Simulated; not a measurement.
# EuAg4In8, PBEsol: a self-consistent calculation at fixed positions

Program: an electronic-structure code (development build), plane waves with its own PAW datasets. The cell is disordered. It was generated, and needn't be a real material.

## Input

Lengths are in Å, energies in eV and positions fractional. Keys for the starting density, mixing and convergence are left out.

```yaml
crystal:
  lattice:
    - [7.160443, -0.435817, 0.483147]
    - [1.108667, 7.099782, 0.059093]
    - [-0.361658, -0.352696, 5.942922]
  atoms:
    - { symbol: Eu, position: [0.057939, 0.001697, 0.390759] }
    - { symbol: Ag, position: [0.685295, 0.798505, 0.421561] }
    - { symbol: Ag, position: [0.678455, 0.466169, 0.138213] }
    - { symbol: Ag, position: [0.379244, 0.442835, 0.826285] }
    - { symbol: Ag, position: [0.394101, 0.226469, 0.230342] }
    - { symbol: In, position: [0.308733, 0.620944, 0.270274] }
    - { symbol: In, position: [0.426055, 0.065482, 0.652205] }
    - { symbol: In, position: [0.509222, 0.793344, 0.956183] }
    - { symbol: In, position: [0.733198, 0.275398, 0.639049] }
    - { symbol: In, position: [0.870096, 0.647969, 0.805183] }
    - { symbol: In, position: [0.002428, 0.445645, 0.405635] }
    - { symbol: In, position: [0.093873, 0.178228, 0.896862] }
    - { symbol: In, position: [0.74311, 0.077479, 0.033598] }
kpoints:
  mp_grid: { grid: [3, 3, 3], shift: [0.0, 0.0, 0.0] }
magnetization:
  spin_polarized: false
scf:
  occupations: { method: fermi_dirac }
  lower_state_search: "off"
hamiltonian:
  pseudopotentials: { kind: paw }
  xc: pbesol
basis:
  ecutwfc: 420
```

## Result

- Free energy: -82948.4028 eV per cell, -6380.6464 eV per atom (its zero depends on the PAW datasets)
- Energy extrapolated to zero smearing: -82947.8945 eV per cell
- Valence electrons: 197
- k-points at the start of the run: 14
- Spin: not polarised

Electrons near each atom are the smooth valence density's integral over a sphere (radii in Å: Eu 1.40, Ag 1.40, In 1.40). The spheres may overlap, only waves up to 11 Å⁻¹ are summed, and the values aren't ionic charges.

| Atom | Electrons |
|---|---|
| Eu 1 | 14.79 |
| Ag 2 | 18.03 |
| Ag 3 | 18.15 |
| Ag 4 | 18.05 |
| Ag 5 | 18.08 |
| In 6 | 11.54 |
| In 7 | 11.63 |
| In 8 | 11.60 |
| In 9 | 11.58 |
| In 10 | 11.47 |
| In 11 | 11.54 |
| In 12 | 11.52 |
| In 13 | 11.59 |

Long-wave Fourier components of the smooth valence density, as its integral over the cell times exp(-iG·r), in electrons:

| h k l | d, Å | Re | Im |
|---|---|---|---|
| 1 0 0 | 7.157 | -25.7 | 13.2 |
| 0 1 0 | 7.141 | -9.77 | -18.0 |
| 0 0 1 | 5.953 | 4.82 | -13.7 |
| 1 1 0 | 5.314 | -9.71 | -3.34 |
| 1 -1 0 | 4.831 | 24.3 | -0.89 |
| 0 1 -1 | 4.716 | -17.6 | -9.62 |
| 1 0 1 | 4.613 | -18.2 | 1.06 |
| 1 0 -1 | 4.541 | -17.9 | -1.84 |
| 0 1 1 | 4.442 | -9.36 | -8.26 |
| 1 1 -1 | 4.032 | 17.0 | 5.39 |
| 1 1 1 | 3.900 | 12.1 | -5.36 |
| 1 -1 1 | 3.850 | 4.02 | -1.43 |
| 1 -1 -1 | 3.659 | 11.9 | 11.3 |
| 2 0 0 | 3.579 | -4.48 | 8.75 |

This state isn't known to be the ground state.
